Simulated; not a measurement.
# Zn2Mn4O8, PBE: a self-consistent calculation at fixed positions

Program: an electronic-structure code (development build), plane waves with its own PAW datasets. The cell is a crystal's, with a point defect. It was generated, and needn't be a real material.

## Input

Lengths are in Å, energies in eV and positions fractional. Keys for the starting density, mixing and convergence are left out.

```yaml
crystal:
  lattice:
    - [0.018446, 5.819607, -0.008082]
    - [5.866392, 0.018446, 0.027742]
    - [2.92003, 2.925549, -4.823659]
  atoms:
    - { symbol: Zn, position: [0.995147, 0.99681, 0.006786] }
    - { symbol: Mn, position: [0.743104, 0.251816, 0.499532] }
    - { symbol: Mn, position: [0.885514, 0.631063, 0.739677] }
    - { symbol: Zn, position: [0.374008, 0.62847, 0.245089] }
    - { symbol: Mn, position: [0.386584, 0.63299, 0.740429] }
    - { symbol: Mn, position: [0.376891, 0.129026, 0.245429] }
    - { symbol: O, position: [0.613911, 0.385292, 0.231633] }
    - { symbol: O, position: [0.141835, 0.415054, 0.724079] }
    - { symbol: O, position: [0.16169, 0.379669, 0.231125] }
    - { symbol: O, position: [0.130747, 0.860471, 0.723982] }
    - { symbol: O, position: [0.132386, 0.852315, 0.275391] }
    - { symbol: O, position: [0.622148, 0.386366, 0.761831] }
    - { symbol: O, position: [0.607362, 0.869086, 0.268476] }
    - { symbol: O, position: [0.604391, 0.837398, 0.778247] }
kpoints:
  mp_grid: { grid: [4, 4, 4], shift: [0.0, 0.0, 0.0] }
magnetization:
  spin_polarized: false
scf:
  occupations: { method: fermi_dirac }
  lower_state_search: "off"
hamiltonian:
  pseudopotentials: { kind: paw }
  xc: pbe
basis:
  ecutwfc: 420
```

## Result

- Free energy: -26767.1963 eV per cell, -1911.9426 eV per atom (its zero depends on the PAW datasets)
- Energy extrapolated to zero smearing: -26766.7960 eV per cell
- Valence electrons: 132
- k-points at the start of the run: 36
- Spin: not polarised

Electrons near each atom are the smooth valence density's integral over a sphere (radii in Å: Zn 1.40, Mn 1.40, O 0.95). The spheres may overlap, only waves up to 11 Å⁻¹ are summed, and the values aren't ionic charges.

| Atom | Electrons |
|---|---|
| Zn 1 | 11.35 |
| Mn 2 | 14.32 |
| Mn 3 | 14.90 |
| Zn 4 | 11.86 |
| Mn 5 | 14.87 |
| Mn 6 | 14.73 |
| O 7 | 5.61 |
| O 8 | 5.62 |
| O 9 | 5.61 |
| O 10 | 5.62 |
| O 11 | 5.63 |
| O 12 | 5.61 |
| O 13 | 5.62 |
| O 14 | 5.62 |

Long-wave Fourier components of the smooth valence density, as the integral over the cell of the density times exp(-iG·r), in electrons:

| h k l | d, Å | Re | Im |
|---|---|---|---|
| 0 1 0 | 5.036 | -9.01 | 8.01 |
| 0 1 1 | 4.994 | -12.1 | -10.8 |
| 1 0 1 | 4.992 | -8.95 | 5.94 |
| 1 0 0 | 4.980 | -9.62 | -5.91 |
| 0 0 1 | 4.833 | -4.07 | 1.81 |
| 1 1 1 | 4.144 | -1.45 | 1.94 |
| 1 -1 0 | 4.118 | -2.52 | -2.82 |
| 1 1 0 | 3.154 | 17.9 | 1.78 |
| 1 -1 1 | 3.148 | 17.9 | 0.38 |
| 1 1 2 | 3.139 | 21.7 | -1.22 |
| 1 -1 -1 | 3.122 | 21.5 | 2.32 |
| 0 2 1 | 2.933 | 21.0 | -0.19 |
| 2 0 1 | 2.910 | 17.0 | 4.40 |
| 0 1 -1 | 2.835 | 25.0 | 24.0 |

This state isn't known to be the ground state. Spin polarisation was switched off, and a magnetic state may lie much lower.
